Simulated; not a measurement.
# C8Sc6Ir2, r2SCAN: a self-consistent calculation at fixed positions

Program: an electronic-structure code (development build), plane waves with its own PAW datasets. The cell is strained, with displaced atoms. It was generated, and needn't be a real material.

## Input

Lengths are in Å, energies in eV and positions fractional. Keys for the starting density, mixing and convergence are left out.

```yaml
crystal:
  lattice:
    - [5.637323, -0.025687, 0.03681]
    - [2.846738, -6.124668, 0.092598]
    - [1.45673, 0.058655, -5.224454]
  atoms:
    - { symbol: C, position: [0.274313, 0.250814, 0.925664] }
    - { symbol: C, position: [0.446855, 0.257309, 0.090252] }
    - { symbol: C, position: [0.706576, 0.744767, 0.093072] }
    - { symbol: C, position: [0.547709, 0.739576, 0.918936] }
    - { symbol: C, position: [0.034983, 0.741594, 0.414993] }
    - { symbol: C, position: [0.212452, 0.740505, 0.5792] }
    - { symbol: C, position: [0.955019, 0.260094, 0.584218] }
    - { symbol: C, position: [0.802133, 0.251411, 0.415722] }
    - { symbol: Sc, position: [0.200006, 0.605415, 0.995698] }
    - { symbol: Sc, position: [0.812137, 0.374216, 0.992348] }
    - { symbol: Sc, position: [0.304287, 0.389219, 0.505589] }
    - { symbol: Sc, position: [0.680528, 0.61364, 0.500038] }
    - { symbol: Sc, position: [0.765464, 0.002274, 0.759929] }
    - { symbol: Sc, position: [0.241225, 0.989613, 0.228427] }
    - { symbol: Ir, position: [0.277112, 0.996144, 0.724516] }
    - { symbol: Ir, position: [0.740633, 0.001287, 0.264728] }
kpoints:
  mp_grid: { grid: [4, 3, 4], shift: [0.0, 0.5, 0.0] }
magnetization:
  spin_polarized: false
scf:
  occupations: { method: gaussian, width: 0.0369 }
  lower_state_search: "off"
hamiltonian:
  pseudopotentials: { kind: paw }
  xc: r2scan
total_charge: 1
basis:
  ecutwfc: 500
```

## Result

- Free energy: -38778.8998 eV per cell, -2423.6812 eV per atom (its zero depends on the PAW datasets)
- Energy extrapolated to zero smearing: -38778.8983 eV per cell
- Valence electrons: 131
- k-points at the start of the run: 26
- Spin: not polarised

Electrons near each atom are the smooth valence density's integral over a sphere (radii in Å: C 1.06, Sc 1.40, Ir 1.40). The spheres may overlap, only waves up to 11 Å⁻¹ are summed, and the values aren't ionic charges.

| Atom | Electrons |
|---|---|
| C 1 | 4.12 |
| C 2 | 4.08 |
| C 3 | 4.11 |
| C 4 | 4.12 |
| C 5 | 4.09 |
| C 6 | 4.11 |
| C 7 | 4.18 |
| C 8 | 4.19 |
| Sc 9 | 9.83 |
| Sc 10 | 9.86 |
| Sc 11 | 9.86 |
| Sc 12 | 9.91 |
| Sc 13 | 9.90 |
| Sc 14 | 9.98 |
| Ir 15 | 16.39 |
| Ir 16 | 16.41 |

Long-wave Fourier components of the smooth valence density, as its integral over the cell times exp(-iG·r), in electrons:

| h k l | d, Å | Re | Im |
|---|---|---|---|
| 0 1 0 | 6.110 | 18.9 | -0.05 |
| 0 0 1 | 5.233 | -1.88 | 0.29 |
| 1 1 0 | 4.998 | -0.34 | -0.56 |
| 1 0 0 | 4.941 | -1.83 | -0.48 |
| 1 0 1 | 4.143 | 13.0 | -0.79 |
| 1 1 1 | 4.121 | 12.6 | -0.52 |
| 0 1 -1 | 4.024 | -1.78 | -0.27 |
| 0 1 1 | 3.927 | -0.67 | -1.70 |
| 1 2 0 | 3.285 | -0.63 | -0.41 |
| 1 1 -1 | 3.258 | -12.2 | 0.81 |
| 1 -1 0 | 3.237 | -1.77 | 2.60 |
| 1 0 -1 | 3.216 | -11.3 | 0.56 |
| 0 2 0 | 3.055 | 17.7 | 0.72 |
| 1 -1 1 | 2.998 | -7.94 | -0.55 |

This state isn't known to be the ground state.
